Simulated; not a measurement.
# PdLu, PBE with spin-orbit coupling: a self-consistent calculation at fixed positions

Program: an electronic-structure code (development build), plane waves with its own PAW datasets. The cell is a known structure type with other elements put in, at an estimated volume. It was generated, and needn't be a real material.

## Input

Lengths are in Å, energies in eV and positions fractional. Keys for the starting density, mixing and convergence are left out.

```yaml
crystal:
  lattice:
    - [3.34906818, 0.0, 0.0]
    - [0.0, 3.34906818, 0.0]
    - [0.0, 0.0, 3.34906818]
  atoms:
    - { symbol: Pd, position: [0.0, 0.0, 0.0], spin: 1, spin_axis: [0.0, 0.0, 1.0] }
    - { symbol: Lu, position: [0.5, 0.5, 0.5] }
kpoints:
  mp_grid: { grid: [5, 5, 5], shift: [0.5, 0.5, 0.5] }
magnetization:
  noncollinear: true
  spin_orbit: true
scf:
  occupations: { method: fermi_dirac, width: 0.1475 }
hamiltonian:
  pseudopotentials: { kind: paw_fr }
  xc: pbe
basis:
  ecutwfc: 420
```

## Result

- Free energy: -21726.3712 eV per cell, -10863.1856 eV per atom (its zero depends on the PAW datasets)
- Energy extrapolated to zero smearing: -21726.3638 eV per cell
- Valence electrons: 43
- k-points at the start of the run: 18
- Spin: spinor wavefunctions, with every site's spin moment under 0.01 μB

Electrons near each atom are the smooth valence density's integral over a sphere (radii in Å: Pd 1.40, Lu 1.40). The spheres may overlap, only waves up to 11 Å⁻¹ are summed, and the values aren't ionic charges.

| Atom | Electrons |
|---|---|
| Pd 1 | 17.44 |
| Lu 2 | 23.01 |

Long-wave Fourier components of the smooth valence density, as its integral over the cell times exp(-iG·r), in electrons:

| h k l | d, Å | Re | Im |
|---|---|---|---|
| 0 0 1 | 3.349 | -5.58 | 0.00 |
| 0 1 0 | 3.349 | -5.58 | 0.00 |
| 1 0 0 | 3.349 | -5.58 | 0.00 |
| 0 1 1 | 2.368 | 23.8 | 0.00 |
| 0 1 -1 | 2.368 | 23.8 | 0.00 |
| 1 0 1 | 2.368 | 23.8 | 0.00 |
| 1 0 -1 | 2.368 | 23.8 | 0.00 |
| 1 1 0 | 2.368 | 23.8 | 0.00 |
| 1 -1 0 | 2.368 | 23.8 | 0.00 |
| 1 1 1 | 1.934 | -5.23 | 0.00 |
| 1 1 -1 | 1.934 | -5.23 | 0.00 |
| 1 -1 1 | 1.934 | -5.23 | 0.00 |
| 1 -1 -1 | 1.934 | -5.23 | 0.00 |
| 0 0 2 | 1.675 | 15.5 | 0.00 |

This state isn't known to be the ground state.
